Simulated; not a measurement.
# AuNi2S2, r2SCAN: a self-consistent calculation at fixed positions

Program: an electronic-structure code (development build), plane waves with its own PAW datasets. The cell is a known structure type with other elements put in, then strained and with its atoms displaced. It was generated, and needn't be a real material.

## Input

Lengths are in Å, energies in eV and positions fractional. Keys for the starting density, mixing and convergence are left out.

```yaml
crystal:
  lattice:
    - [-0.003289, 3.548157, -0.008033]
    - [3.492035, -0.003289, 0.064981]
    - [1.629287, 1.786661, -6.228542]
  atoms:
    - { symbol: Au, position: [0.988882, 0.998488, 0.99221] }
    - { symbol: Ni, position: [0.683669, 0.182425, 0.529566] }
    - { symbol: Ni, position: [0.21907, 0.809387, 0.496238] }
    - { symbol: S, position: [0.397988, 0.408387, 0.295905] }
    - { symbol: S, position: [0.620522, 0.688624, 0.712071] }
kpoints:
  mp_grid: { grid: [5, 5, 3], shift: [0.0, 0.0, 0.0] }
magnetization:
  spin_polarized: true
scf:
  occupations: { method: tetrahedron }
hamiltonian:
  pseudopotentials: { kind: paw }
  xc: r2scan
basis:
  ecutwfc: 500
```

## Result

- Free energy: -26664.0608 eV per cell, -5332.8122 eV per atom (its zero depends on the PAW datasets)
- Valence electrons: 67
- k-points at the start of the run: 38
- Spin: collinear, with every site's spin moment under 0.01 μB

Electrons near each atom are the smooth valence density's integral over a sphere (radii in Å: Au 1.40, Ni 1.38, S 1.32). The spheres may overlap, only waves up to 11 Å⁻¹ are summed, and the values aren't ionic charges.

| Atom | Electrons |
|---|---|
| Au 1 | 17.61 |
| Ni 2 | 18.80 |
| Ni 3 | 18.46 |
| S 4 | 5.60 |
| S 5 | 5.99 |

Long-wave Fourier components of the smooth valence density, as its integral over the cell times exp(-iG·r), in electrons:

| h k l | d, Å | Re | Im |
|---|---|---|---|
| 0 0 1 | 6.254 | -18.8 | 3.56 |
| 1 0 1 | 3.417 | 10.5 | 1.79 |
| 1 0 0 | 3.409 | 5.13 | 0.23 |
| 0 1 0 | 3.394 | 20.4 | 1.60 |
| 0 1 1 | 3.330 | 1.13 | 2.35 |
| 0 0 2 | 3.127 | 34.2 | -2.97 |
| 0 1 -1 | 2.726 | 1.96 | -2.88 |
| 1 0 2 | 2.708 | 17.1 | 1.70 |
| 1 0 -1 | 2.696 | 19.3 | 2.21 |
| 0 1 2 | 2.629 | 18.6 | -0.84 |
| 1 -1 0 | 2.490 | -9.63 | -5.07 |
| 1 1 1 | 2.486 | -9.09 | -5.66 |
| 1 -1 1 | 2.337 | 29.1 | 4.97 |
| 1 1 0 | 2.329 | 28.3 | 7.51 |

This state isn't known to be the ground state.
